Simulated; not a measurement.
# Tb6I4Al4, a composed functional: a self-consistent calculation at fixed positions

Program: an electronic-structure code (development build), plane waves with its own PAW datasets. The cell is a slab in vacuum. It was generated, and needn't be a real material.

## Input

Lengths are in Å, energies in eV and positions fractional. Keys for the starting density, mixing and convergence are left out.

```yaml
crystal:
  lattice:
    - [9.852382, 0.0, 0.0]
    - [-3.783514, 10.506792, 0.0]
    - [0.0, 0.0, 11.747294]
  atoms:
    - { symbol: Tb, position: [0.563835, 0.755454, 0.347265] }
    - { symbol: Tb, position: [0.298815, 0.380967, 0.346481] }
    - { symbol: Tb, position: [0.639161, 0.251162, 0.266085] }
    - { symbol: Tb, position: [0.314649, 0.831005, 0.08488] }
    - { symbol: Tb, position: [0.89557, 0.636746, 0.250285] }
    - { symbol: Tb, position: [0.017863, 0.417375, 0.118191] }
    - { symbol: I, position: [0.622848, 0.973365, 0.115028] }
    - { symbol: I, position: [0.28709, 0.115621, 0.227817] }
    - { symbol: I, position: [0.977452, 0.827298, 0.026201] }
    - { symbol: I, position: [0.968796, 0.232342, 0.31928] }
    - { symbol: Al, position: [0.727181, 0.423311, 0.065619] }
    - { symbol: Al, position: [0.195686, 0.63015, 0.298952] }
    - { symbol: Al, position: [0.586994, 0.515265, 0.199773] }
    - { symbol: Al, position: [0.342397, 0.555737, 0.150288] }
kpoints:
  mp_grid: { grid: [2, 2, 1], shift: [0.0, 0.5, 0.0] }
magnetization:
  spin_polarized: false
scf:
  occupations: { method: fermi_dirac }
  lower_state_search: "off"
hamiltonian:
  pseudopotentials: { kind: paw }
  xc:
    exchange: { pbe: { weight: 1.0, kappa: 0.976, mu: 0.181 } }
    correlation: lda
basis:
  ecutwfc: 420
```

## Result

- Free energy: -92168.4836 eV per cell, -6583.4631 eV per atom (its zero depends on the PAW datasets)
- Energy extrapolated to zero smearing: -92166.7425 eV per cell
- Valence electrons: 194
- k-points at the start of the run: 2
- Spin: not polarised

Electrons near each atom are the smooth valence density's integral over a sphere (radii in Å: Tb 1.40, I 1.40, Al 1.40). The spheres may overlap, only waves up to 11 Å⁻¹ are summed, and the values aren't ionic charges.

| Atom | Electrons |
|---|---|
| Tb 1 | 16.80 |
| Tb 2 | 16.86 |
| Tb 3 | 16.84 |
| Tb 4 | 16.83 |
| Tb 5 | 16.86 |
| Tb 6 | 16.89 |
| I 7 | 15.16 |
| I 8 | 15.14 |
| I 9 | 15.11 |
| I 10 | 15.19 |
| Al 11 | 1.96 |
| Al 12 | 1.98 |
| Al 13 | 2.07 |
| Al 14 | 2.05 |

Long-wave Fourier components of the smooth valence density, as its integral over the cell times exp(-iG·r), in electrons:

| h k l | d, Å | Re | Im |
|---|---|---|---|
| 0 0 1 | 11.747 | 34.6 | -141 |
| 0 1 0 | 10.507 | -3.40 | 0.30 |
| 1 0 0 | 9.270 | 5.02 | -3.54 |
| 1 -1 0 | 8.531 | -18.4 | 6.22 |
| 0 1 1 | 7.831 | 3.26 | 34.3 |
| 0 1 -1 | 7.831 | 35.1 | 15.3 |
| 1 0 1 | 7.277 | 17.2 | 1.84 |
| 1 0 -1 | 7.277 | 17.8 | -4.98 |
| 1 -1 1 | 6.903 | -24.7 | -6.38 |
| 1 -1 -1 | 6.903 | -35.5 | -32.2 |
| 1 1 0 | 6.013 | -31.0 | -5.80 |
| 0 0 2 | 5.874 | -45.1 | -12.4 |
| 1 -2 0 | 5.427 | -15.8 | -7.86 |
| 1 1 1 | 5.353 | -11.2 | 36.2 |

This state isn't known to be the ground state.
